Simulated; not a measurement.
# O2Ho2Se, revPBE: a self-consistent calculation at fixed positions

Program: an electronic-structure code (development build), plane waves with its own PAW datasets. The cell is strained, with displaced atoms. It was generated, and needn't be a real material.

## Input

Lengths are in Å, energies in eV and positions fractional. Keys for the starting density, mixing and convergence are left out.

```yaml
crystal:
  lattice:
    - [3.884611, -0.003744, -0.015054]
    - [-1.945548, 3.378177, -0.000574]
    - [-0.026755, -0.016626, 6.978432]
  atoms:
    - { symbol: O, position: [0.341891, 0.600923, 0.67198] }
    - { symbol: O, position: [0.643865, 0.303704, 0.411671] }
    - { symbol: Ho, position: [0.367055, 0.646071, 0.298552], spin: 4, spin_axis: [-0.00383, -0.00238, 0.99999] }
    - { symbol: Ho, position: [0.643937, 0.330849, 0.697409], spin: -4, spin_axis: [-0.00383, -0.00238, 0.99999] }
    - { symbol: Se, position: [0.956219, 0.012626, 0.019503] }
kpoints:
  mp_grid: { grid: [5, 5, 3], shift: [0.0, 0.5, 0.5] }
magnetization:
  noncollinear: true
  spin_orbit: false
scf:
  occupations: { method: fermi_dirac }
hamiltonian:
  pseudopotentials: { kind: paw }
  xc: revpbe
basis:
  ecutwfc: 420
```

## Result

- Free energy: -29273.8692 eV per cell, -5854.7738 eV per atom (its zero depends on the PAW datasets)
- Energy extrapolated to zero smearing: -29273.8338 eV per cell
- Valence electrons: 70
- k-points at the start of the run: 38
- Spin: spinor wavefunctions
- Total spin moment of the cell: about (0.0, 0.0, -0.1) μB

Electrons near each atom are the smooth valence density's integral over a sphere (radii in Å: O 0.95, Ho 1.40, Se 1.40). The spheres may overlap, only waves up to 11 Å⁻¹ are summed, and the values aren't ionic charges. The spin moments are the program's own, under a smooth weight round each atom that overlaps its neighbours', so an atom can show some of a neighbour's spin and they needn't add up to the total.

| Atom | Electrons | Spin moment (x, y, z), μB |
|---|---|---|
| O 1 | 5.75 | 0.00, 0.00, -0.21 |
| O 2 | 5.77 | 0.00, 0.00, -0.06 |
| Ho 3 | 18.81 | -0.01, -0.01, 3.66 |
| Ho 4 | 19.33 | 0.01, 0.01, -3.78 |
| Se 5 | 15.10 | 0.00, 0.00, 0.02 |

Long-wave Fourier components of the smooth valence density, as its integral over the cell times exp(-iG·r), in electrons:

| h k l | d, Å | Re | Im |
|---|---|---|---|
| 0 0 1 | 6.978 | -4.59 | 0.10 |
| 0 0 2 | 3.489 | -12.7 | -3.28 |
| 0 1 0 | 3.376 | -9.80 | -3.85 |
| 1 -1 0 | 3.370 | -0.16 | 5.78 |
| 1 0 0 | 3.364 | -13.2 | 3.60 |
| 0 1 -1 | 3.045 | 1.90 | 4.42 |
| 1 0 -1 | 3.041 | 33.7 | 2.58 |
| 1 -1 -1 | 3.040 | -3.98 | 7.83 |
| 0 1 1 | 3.034 | 35.4 | -0.04 |
| 1 -1 1 | 3.030 | 33.8 | 2.10 |
| 1 0 1 | 3.020 | 5.61 | -0.01 |
| 1 0 -2 | 2.433 | 15.0 | 8.07 |
| 0 1 -2 | 2.432 | 26.6 | -1.75 |
| 1 -1 -2 | 2.429 | 18.8 | 0.94 |

This state isn't known to be the ground state. An open f shell has many self-consistent states, and a run often ends in a higher one.
